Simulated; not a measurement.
# YCl6LiCs2, r2SCAN: a self-consistent calculation at fixed positions

Program: an electronic-structure code (development build), plane waves with its own PAW datasets. The cell matches entry 4344486 of the Crystallography Open Database, at 0.971 times its volume per atom.

## Input

Lengths are in Å, energies in eV and positions fractional. Keys for the starting density, mixing and convergence are left out.

```yaml
crystal:
  lattice:
    - [0.0, 5.190845, 5.190845]
    - [5.190845, 0.0, 5.190845]
    - [5.190845, 5.190845, 0.0]
  atoms:
    - { symbol: "Y", position: [0.0, 0.0, 0.0] }
    - { symbol: Cl, position: [0.74954, 0.25046, 0.25046] }
    - { symbol: Cl, position: [0.25046, 0.74954, 0.25046] }
    - { symbol: Cl, position: [0.25046, 0.74954, 0.74954] }
    - { symbol: Cl, position: [0.74954, 0.25046, 0.74954] }
    - { symbol: Cl, position: [0.25046, 0.25046, 0.74954] }
    - { symbol: Cl, position: [0.74954, 0.74954, 0.25046] }
    - { symbol: Li, position: [0.5, 0.5, 0.5] }
    - { symbol: Cs, position: [0.25, 0.25, 0.25] }
    - { symbol: Cs, position: [0.75, 0.75, 0.75] }
kpoints:
  mp_grid: { grid: [3, 3, 3], shift: [0.0, 0.0, 0.0] }
magnetization:
  spin_polarized: false
scf:
  occupations: { method: fermi_dirac, width: 0.0147 }
  lower_state_search: "off"
hamiltonian:
  pseudopotentials: { kind: paw }
  xc: r2scan
total_charge: 1
basis:
  ecutwfc: 500
```

## Result

- Free energy: -21964.5963 eV per cell, -2196.4596 eV per atom (its zero depends on the PAW datasets)
- Energy extrapolated to zero smearing: -21964.5904 eV per cell
- Valence electrons: 73
- k-points at the start of the run: 4
- Spin: not polarised

Electrons near each atom are the smooth valence density's integral over a sphere (radii in Å: Y 1.40, Cl 1.28, Li 1.40, Cs 1.40). The spheres may overlap, only waves up to 11 Å⁻¹ are summed, and the values aren't ionic charges.

| Atom | Electrons |
|---|---|
| Y 1 | 8.82 |
| Cl 2 | 6.19 |
| Cl 3 | 6.19 |
| Cl 4 | 6.19 |
| Cl 5 | 6.19 |
| Cl 6 | 6.19 |
| Cl 7 | 6.19 |
| Li 8 | 2.52 |
| Cs 9 | 6.66 |
| Cs 10 | 6.66 |

Long-wave Fourier components of the smooth valence density, as its integral over the cell times exp(-iG·r), in electrons:

| h k l | d, Å | Re | Im |
|---|---|---|---|
| 0 0 1 | 5.994 | 6.05 | 0.00 |
| 0 1 0 | 5.994 | 6.05 | 0.00 |
| 1 0 0 | 5.994 | 6.05 | 0.00 |
| 1 1 1 | 5.994 | 6.05 | 0.00 |
| 0 1 1 | 5.191 | 9.56 | 0.00 |
| 1 0 1 | 5.191 | 9.56 | 0.00 |
| 1 1 0 | 5.191 | 9.56 | 0.00 |
| 0 1 -1 | 3.671 | 7.74 | 0.00 |
| 1 0 -1 | 3.671 | 7.74 | 0.00 |
| 1 1 2 | 3.671 | 7.74 | 0.00 |
| 1 2 1 | 3.671 | 7.74 | 0.00 |
| 1 -1 0 | 3.671 | 7.74 | 0.00 |
| 2 1 1 | 3.671 | 7.74 | 0.00 |
| 0 1 2 | 3.130 | 3.63 | 0.00 |

This state isn't known to be the ground state.
